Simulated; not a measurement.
# Pd2Ni2La, PBE: a self-consistent calculation at fixed positions

Program: an electronic-structure code (development build), plane waves with its own PAW datasets. The cell is a known structure type with other elements put in, at an estimated volume. It was generated, and needn't be a real material.

## Input

Lengths are in Å, energies in eV and positions fractional. Keys for the starting density, mixing and convergence are left out.

```yaml
crystal:
  lattice:
    - [0.0, 4.144742, 0.0]
    - [4.144742, 0.0, 0.0]
    - [2.072371, 2.072371, -4.794689]
  atoms:
    - { symbol: Pd, position: [0.75, 0.25, 0.5] }
    - { symbol: Pd, position: [0.25, 0.75, 0.5] }
    - { symbol: Ni, position: [0.375, 0.375, 0.25] }
    - { symbol: Ni, position: [0.625, 0.625, 0.75] }
    - { symbol: La, position: [0.0, 0.0, 0.0] }
kpoints:
  mp_grid: { grid: [5, 5, 4], shift: [0.5, 0.5, 0.5] }
magnetization:
  spin_polarized: false
scf:
  occupations: { method: fermi_dirac }
  lower_state_search: "off"
hamiltonian:
  pseudopotentials: { kind: paw }
  xc: pbe
basis:
  ecutwfc: 420
```

## Result

- Free energy: -31876.3535 eV per cell, -6375.2707 eV per atom (its zero depends on the PAW datasets)
- Energy extrapolated to zero smearing: -31876.2576 eV per cell
- Valence electrons: 83
- k-points at the start of the run: 30
- Spin: not polarised

Electrons near each atom are the smooth valence density's integral over a sphere (radii in Å: Pd 1.40, Ni 1.38, La 1.40). The spheres may overlap, only waves up to 11 Å⁻¹ are summed, and the values aren't ionic charges.

| Atom | Electrons |
|---|---|
| Pd 1 | 17.56 |
| Pd 2 | 17.56 |
| Ni 3 | 17.97 |
| Ni 4 | 17.97 |
| La 5 | 8.32 |

Long-wave Fourier components of the smooth valence density, as its integral over the cell times exp(-iG·r), in electrons:

| h k l | d, Å | Re | Im |
|---|---|---|---|
| 0 0 1 | 4.795 | -22.9 | 0.00 |
| 0 1 0 | 3.805 | -15.6 | 0.00 |
| 0 1 1 | 3.805 | -15.6 | 0.00 |
| 1 0 0 | 3.805 | -15.6 | 0.00 |
| 1 0 1 | 3.805 | -15.6 | 0.00 |
| 1 1 1 | 2.931 | 7.90 | 0.00 |
| 1 -1 0 | 2.931 | 7.90 | 0.00 |
| 0 1 2 | 2.531 | 20.4 | 0.00 |
| 0 1 -1 | 2.531 | 20.4 | 0.00 |
| 1 0 2 | 2.531 | 20.4 | 0.00 |
| 1 0 -1 | 2.531 | 20.4 | 0.00 |
| 1 1 0 | 2.501 | 22.4 | 0.00 |
| 1 1 2 | 2.501 | 22.4 | 0.00 |
| 1 -1 1 | 2.501 | 22.4 | 0.00 |

This state isn't known to be the ground state.
